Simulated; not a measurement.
# Hg2Y, a composed functional: a self-consistent calculation at fixed positions

Program: an electronic-structure code (development build), plane waves with its own PAW datasets. The cell is a known structure type with other elements put in, at an estimated volume. It was generated, and needn't be a real material.

## Input

Lengths are in Å, energies in eV and positions fractional. Keys for the starting density, mixing and convergence are left out.

```yaml
crystal:
  lattice:
    - [2.400017, 4.156949, 0.0]
    - [-2.400017, 4.156949, 0.0]
    - [0.0, 0.0, 3.44921]
  atoms:
    - { symbol: Hg, position: [0.3333, 0.3334, 0.5] }
    - { symbol: Hg, position: [0.6666, 0.6667, 0.5] }
    - { symbol: "Y", position: [0.0, 0.0, 0.0] }
kpoints:
  mp_grid: { grid: [3, 3, 3], shift: [0, 0, 0] }
magnetization:
  spin_polarized: false
scf:
  occupations: { method: fermi_dirac }
hamiltonian:
  pseudopotentials: { kind: paw }
  xc: { preset: r2scan0, exx: 0.121 }
basis:
  ecutwfc: 500
```

## Result

The hybrid ran on the mesh above. Its free energy and density were then corrected to a 4×4×5 mesh, by adding the change that an r2SCAN run showed between the two meshes.

- Free energy: -31514.0069 eV per cell, -10504.6690 eV per atom (its zero depends on the PAW datasets)
- Valence electrons: 51
- k-points at the start of the run: 8
- Spin: not polarised

Electrons near each atom are the smooth valence density's integral over a sphere (radii in Å: Hg 1.40, Y 1.40). The spheres may overlap, only waves up to 11 Å⁻¹ are summed, and the values aren't ionic charges.

| Atom | Electrons |
|---|---|
| Hg 1 | 18.78 |
| Hg 2 | 18.78 |
| Y 3 | 8.76 |

Long-wave Fourier components of the smooth valence density, as its integral over the cell times exp(-iG·r), in electrons:

| h k l | d, Å | Re | Im |
|---|---|---|---|
| 0 1 0 | 4.157 | -8.44 | 0.00 |
| 1 0 0 | 4.157 | -8.44 | 0.00 |
| 1 1 0 | 4.157 | -8.43 | 0.00 |
| 0 0 1 | 3.449 | -21.9 | 0.00 |
| 0 1 1 | 2.654 | 15.6 | 0.00 |
| 0 1 -1 | 2.654 | 15.6 | 0.00 |
| 1 0 1 | 2.654 | 15.6 | 0.00 |
| 1 0 -1 | 2.654 | 15.6 | 0.00 |
| 1 1 1 | 2.654 | 15.6 | 0.00 |
| 1 1 -1 | 2.654 | 15.6 | 0.00 |
| 1 -1 0 | 2.400 | 23.7 | 0.01 |
| 1 2 0 | 2.400 | 23.7 | -0.01 |
| 2 1 0 | 2.400 | 23.7 | 0.01 |
| 0 2 0 | 2.079 | -5.11 | 0.01 |

This state isn't known to be the ground state.
